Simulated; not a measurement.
# H2Ni2Ta2, ωPBEh: a self-consistent calculation at fixed positions

Program: an electronic-structure code (development build), plane waves with its own PAW datasets. The cell is a known structure type with other elements put in, at an estimated volume. It was generated, and needn't be a real material.

## Input

Lengths are in Å, energies in eV and positions fractional. Keys for the starting density, mixing and convergence are left out.

```yaml
crystal:
  lattice:
    - [3.395116, 0.0, 0.0]
    - [1.697558, -5.199559, 0.0]
    - [0.0, 0.0, -4.096928]
  atoms:
    - { symbol: H, position: [0.2152, 0.5696, 0.75] }
    - { symbol: H, position: [0.7848, 0.4304, 0.25] }
    - { symbol: Ni, position: [0.571, 0.858, 0.75] }
    - { symbol: Ni, position: [0.429, 0.142, 0.25] }
    - { symbol: Ta, position: [0.86, 0.28, 0.75] }
    - { symbol: Ta, position: [0.14, 0.72, 0.25] }
kpoints:
  mp_grid: { grid: [4, 2, 3], shift: [0, 0, 0] }
magnetization:
  spin_polarized: false
scf:
  occupations: { method: fermi_dirac }
hamiltonian:
  pseudopotentials: { kind: paw }
  xc: wpbeh
basis:
  ecutwfc: 420
```

## Result

The hybrid ran on the mesh above. Its free energy and density were then corrected to a 6×4×5 mesh, by adding the change that a PBE run showed between the two meshes.

- Free energy: -31553.9239 eV per cell, -5258.9873 eV per atom (its zero depends on the PAW datasets)
- Valence electrons: 64
- k-points at the start of the run: 12
- Spin: not polarised

Electrons near each atom are the smooth valence density's integral over a sphere (radii in Å: H 0.66, Ni 1.38, Ta 1.40). The spheres may overlap, only waves up to 11 Å⁻¹ are summed, and the values aren't ionic charges.

| Atom | Electrons |
|---|---|
| H 1 | 0.63 |
| H 2 | 0.63 |
| Ni 3 | 17.83 |
| Ni 4 | 17.83 |
| Ta 5 | 10.81 |
| Ta 6 | 10.81 |

Long-wave Fourier components of the smooth valence density, as its integral over the cell times exp(-iG·r), in electrons:

| h k l | d, Å | Re | Im |
|---|---|---|---|
| 0 1 0 | 5.200 | 15.3 | 0.00 |
| 1 0 0 | 3.228 | -16.4 | 0.00 |
| 1 1 0 | 3.228 | -16.4 | 0.00 |
| 0 1 1 | 3.218 | -8.87 | 0.00 |
| 0 1 -1 | 3.218 | 8.87 | 0.00 |
| 0 2 0 | 2.600 | -14.5 | 0.00 |
| 1 0 1 | 2.535 | -17.5 | 0.00 |
| 1 0 -1 | 2.535 | 17.5 | 0.00 |
| 1 1 1 | 2.535 | 17.5 | 0.00 |
| 1 1 -1 | 2.535 | -17.5 | 0.00 |
| 1 -1 0 | 2.425 | -14.5 | 0.00 |
| 1 2 0 | 2.425 | -14.5 | 0.00 |
| 0 2 1 | 2.195 | -24.3 | 0.00 |
| 0 2 -1 | 2.195 | 24.3 | 0.00 |

This state isn't known to be the ground state.
